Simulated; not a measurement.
# Cu4F2Cl4, a composed functional +U: a self-consistent calculation at fixed positions

Program: an electronic-structure code (development build), plane waves with its own PAW datasets. The cell is a known structure type with other elements put in, then strained and with its atoms displaced. It was generated, and needn't be a real material.

## Input

Lengths are in Å, energies in eV and positions fractional. Keys for the starting density, mixing and convergence are left out.

```yaml
crystal:
  lattice:
    - [0.009914, 4.888731, 3.834104]
    - [0.024781, -4.89443, 3.841439]
    - [4.937533, -0.004658, -3.815223]
  atoms:
    - { symbol: Cu, position: [0.992743, 0.999159, 0.007477] }
    - { symbol: Cu, position: [0.461631, 0.985349, 0.478893] }
    - { symbol: Cu, position: [0.521998, 0.995826, 0.02892] }
    - { symbol: Cu, position: [0.534666, 0.509757, 0.472061] }
    - { symbol: F, position: [0.40883, 0.151978, 0.284333] }
    - { symbol: F, position: [0.632281, 0.849063, 0.741877] }
    - { symbol: Cl, position: [0.070661, 0.787629, 0.645435] }
    - { symbol: Cl, position: [0.665167, 0.418287, 0.856075] }
    - { symbol: Cl, position: [0.940929, 0.187358, 0.340579] }
    - { symbol: Cl, position: [0.330133, 0.574321, 0.155745] }
kpoints:
  mp_grid: { grid: [4, 4, 4], shift: [0.5, 0.0, 0.0] }
magnetization:
  spin_polarized: false
scf:
  occupations: { method: fermi_dirac }
  lower_state_search: "off"
hamiltonian:
  pseudopotentials: { kind: paw }
  xc:
    exchange: { pbe: { weight: 1.0, kappa: 1.019, mu: 0.1058 } }
    correlation: pbe
  hubbard:
    projectors: all-electron-ortho-atomic
    sites: [{ species: Cu, l: d, u_eff: 1.75 }]
basis:
  ecutwfc: 420
```

## Result

- Free energy: -32113.0731 eV per cell, -3211.3073 eV per atom (its zero depends on the PAW datasets)
- Energy extrapolated to zero smearing: -32112.9389 eV per cell
- Valence electrons: 118
- k-points at the start of the run: 32
- Spin: not polarised

Electrons near each atom are the smooth valence density's integral over a sphere (radii in Å: Cu 1.40, F 0.96, Cl 1.28). The spheres may overlap, only waves up to 11 Å⁻¹ are summed, and the values aren't ionic charges.

| Atom | Electrons |
|---|---|
| Cu 1 | 18.63 |
| Cu 2 | 18.64 |
| Cu 3 | 18.47 |
| Cu 4 | 18.96 |
| F 5 | 6.76 |
| F 6 | 6.72 |
| Cl 7 | 6.15 |
| Cl 8 | 6.13 |
| Cl 9 | 6.26 |
| Cl 10 | 6.24 |

Eigenvalues of the Hubbard occupation matrices (for one spin):

- Cu 1 3d: 0.86 0.98 1.00 1.00 1.00
- Cu 2 3d: 0.86 0.98 1.00 1.00 1.00
- Cu 3 3d: 0.87 0.98 1.00 1.00 1.00
- Cu 4 3d: 0.82 0.98 0.99 1.00 1.00

Long-wave Fourier components of the smooth valence density, as its integral over the cell times exp(-iG·r), in electrons:

| h k l | d, Å | Re | Im |
|---|---|---|---|
| 0 1 0 | 5.180 | 35.1 | 3.17 |
| 1 0 0 | 5.166 | -38.0 | 3.60 |
| 1 0 -1 | 5.142 | 37.2 | -3.23 |
| 0 1 -1 | 5.139 | 39.2 | 1.46 |
| 0 0 1 | 4.955 | -1.40 | -9.37 |
| 1 -1 0 | 4.892 | 0.54 | -1.71 |
| 1 1 -1 | 3.838 | 2.63 | 10.6 |
| 1 -1 -1 | 3.486 | -1.04 | 6.66 |
| 1 -1 1 | 3.476 | 3.25 | 10.6 |
| 1 1 0 | 3.047 | 0.62 | -4.59 |
| 0 2 -1 | 3.022 | 24.4 | 9.90 |
| 1 1 -2 | 3.021 | -3.55 | -11.0 |
| 2 0 -1 | 3.017 | -21.1 | 6.23 |
| 0 1 1 | 2.909 | 12.2 | -4.40 |

This state isn't known to be the ground state.
